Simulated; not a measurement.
# As3Ni, a composed functional: a self-consistent calculation at fixed positions

Program: an electronic-structure code (development build), plane waves with its own PAW datasets. The system is an isolated atom, molecule or cluster in a periodic box.

## Input

Lengths are in Å, energies in eV and positions fractional. Keys for the starting density, mixing and convergence are left out.

```yaml
crystal:
  lattice:
    - [16.120733, 0.0, 0.0]
    - [0.0, 16.120733, 0.0]
    - [0.0, 0.0, 16.120733]
  atoms:
    - { symbol: As, position: [0.403940011, 0.384020088, 0.531691591] }
    - { symbol: Ni, position: [0.5, 0.5, 0.5], spin: 4.0 }
    - { symbol: As, position: [0.596059989, 0.384020088, 0.531691591] }
    - { symbol: As, position: [0.5, 0.534205597, 0.351508935] }
kpoints:
  mp_grid: { grid: [1, 1, 1], shift: [0.0, 0.0, 0.0] }
magnetization:
  spin_polarized: true
scf:
  occupations: { method: fermi_dirac, width: 0.0141 }
  lower_state_search: "off"
hamiltonian:
  pseudopotentials: { kind: paw }
  xc: { exchange: { slater: 0.42, rpw86: 0.58 }, correlation: lyp }
basis:
  ecutwfc: 420
```

## Result

- Free energy: -20282.4625 eV per cell, -5070.6156 eV per atom (its zero depends on the PAW datasets)
- Valence electrons: 63
- Spin: collinear
- Total spin moment of the cell: about -1.0 μB

Electrons near each atom are the smooth valence density's integral over a sphere (radii in Å: As 1.40, Ni 1.38). The spheres may overlap, only waves up to 11 Å⁻¹ are summed, and the values aren't ionic charges. The spin moments are the program's own, from other spheres that don't overlap.

| Atom | Electrons | Spin moment, μB |
|---|---|---|
| As 1 | 13.53 | 0.04 |
| Ni 2 | 17.25 | -0.10 |
| As 3 | 13.53 | 0.04 |
| As 4 | 13.55 | -0.43 |

Long-wave Fourier components of the smooth valence density, as its integral over the cell times exp(-iG·r), in electrons:

| h k l | d, Å | Re | Im |
|---|---|---|---|
| 0 0 1 | 16.121 | -55.4 | -6.04 |
| 0 1 0 | 16.121 | -54.2 | -16.5 |
| 1 0 0 | 16.121 | -56.8 | 0.00 |
| 0 1 1 | 11.399 | 53.4 | 24.1 |
| 0 1 -1 | 11.399 | 40.9 | 9.91 |
| 1 0 1 | 11.399 | 49.6 | 6.93 |
| 1 0 -1 | 11.399 | 49.6 | -6.93 |
| 1 1 0 | 11.399 | 49.5 | 12.8 |
| 1 -1 0 | 11.399 | 49.5 | -12.8 |
| 1 1 1 | 9.307 | -48.3 | -21.2 |
| 1 1 -1 | 9.307 | -37.3 | -5.78 |
| 1 -1 1 | 9.307 | -37.3 | 5.78 |
| 1 -1 -1 | 9.307 | -48.3 | 21.2 |
| 0 0 2 | 8.060 | 38.9 | 2.63 |

This state isn't known to be the ground state.
